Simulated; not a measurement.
# Cr2Pb4, LDA +U: a self-consistent calculation at fixed positions

Program: an electronic-structure code (development build), plane waves with its own PAW datasets. The cell is strained, with displaced atoms. It was generated, and needn't be a real material.

## Input

Lengths are in Å, energies in eV and positions fractional. Keys for the starting density, mixing and convergence are left out.

```yaml
crystal:
  lattice:
    - [0.115582, 5.629963, 0.009477]
    - [6.816565, -2.672437, 0.067873]
    - [2.909348, 0.050916, -6.220324]
  atoms:
    - { symbol: Cr, position: [0.846795, 0.627163, 0.647757], spin: 3, spin_axis: [-0.33549, -0.44151, 0.83217] }
    - { symbol: Cr, position: [0.194339, 0.369271, 0.371546], spin: 3, spin_axis: [0.97386, -0.15612, 0.165] }
    - { symbol: Pb, position: [0.103042, 0.24779, 0.922183] }
    - { symbol: Pb, position: [0.871742, 0.709877, 0.078784] }
    - { symbol: Pb, position: [0.515994, 0.024143, 0.786952] }
    - { symbol: Pb, position: [0.486222, 0.953216, 0.255887] }
kpoints:
  mp_grid: { grid: [4, 3, 3], shift: [0.0, 0.5, 0.5] }
magnetization:
  noncollinear: true
  spin_orbit: false
scf:
  occupations: { method: fermi_dirac, width: 0.0139 }
hamiltonian:
  pseudopotentials: { kind: paw }
  xc: lda
  hubbard:
    projectors: all-electron-ortho-atomic
    sites: [{ species: Cr, l: d, u_eff: 6.65 }]
basis:
  ecutwfc: 420
```

## Result

- Free energy: -53045.3874 eV per cell, -8840.8979 eV per atom (its zero depends on the PAW datasets)
- Energy extrapolated to zero smearing: -53045.3862 eV per cell
- Valence electrons: 84
- k-points at the start of the run: 36
- Spin: spinor wavefunctions
- Total spin moment of the cell: about (5.0, -4.6, 7.7) μB

Electrons near each atom are the smooth valence density's integral over a sphere (radii in Å: Cr 1.40, Pb 1.40). The spheres may overlap, only waves up to 11 Å⁻¹ are summed, and the values aren't ionic charges. The spin moments are the program's own, under a smooth weight round each atom that overlaps its neighbours', so an atom can show some of a neighbour's spin and they needn't add up to the total.

| Atom | Electrons | Spin moment (x, y, z), μB |
|---|---|---|
| Cr 1 | 12.74 | 2.01, -1.76, 2.93 |
| Cr 2 | 12.73 | 1.84, -1.80, 3.02 |
| Pb 3 | 11.91 | 0.00, 0.00, 0.00 |
| Pb 4 | 11.90 | 0.00, 0.00, 0.00 |
| Pb 5 | 11.92 | -0.01, 0.00, -0.01 |
| Pb 6 | 11.90 | -0.01, 0.01, -0.01 |

Eigenvalues of the Hubbard occupation matrices (spin and orbital together):

- Cr 1 3d: 0.00 0.00 0.01 0.01 0.01 0.98 0.98 0.99 0.99 0.99
- Cr 2 3d: 0.00 0.00 0.01 0.01 0.01 0.98 0.98 0.99 0.99 0.99

Long-wave Fourier components of the smooth valence density, as its integral over the cell times exp(-iG·r), in electrons:

| h k l | d, Å | Re | Im |
|---|---|---|---|
| 0 1 0 | 6.254 | 2.90 | 1.07 |
| 0 0 1 | 6.251 | 6.93 | 0.62 |
| 0 1 1 | 5.775 | 12.9 | 0.77 |
| 1 0 0 | 5.207 | 5.49 | 0.03 |
| 1 -1 0 | 5.058 | -1.43 | -0.06 |
| 1 0 1 | 4.383 | -5.97 | 6.21 |
| 1 -1 -1 | 4.306 | -7.67 | 0.54 |
| 0 1 -1 | 3.718 | 8.68 | -0.36 |
| 1 0 -1 | 3.704 | 14.1 | -0.05 |
| 1 -1 1 | 3.641 | 13.1 | -2.40 |
| 1 1 1 | 3.540 | 4.14 | -3.84 |
| 0 2 1 | 3.420 | 9.09 | -4.79 |
| 0 1 2 | 3.418 | 14.3 | 2.74 |
| 1 1 0 | 3.414 | -47.6 | -1.38 |

This state isn't known to be the ground state.
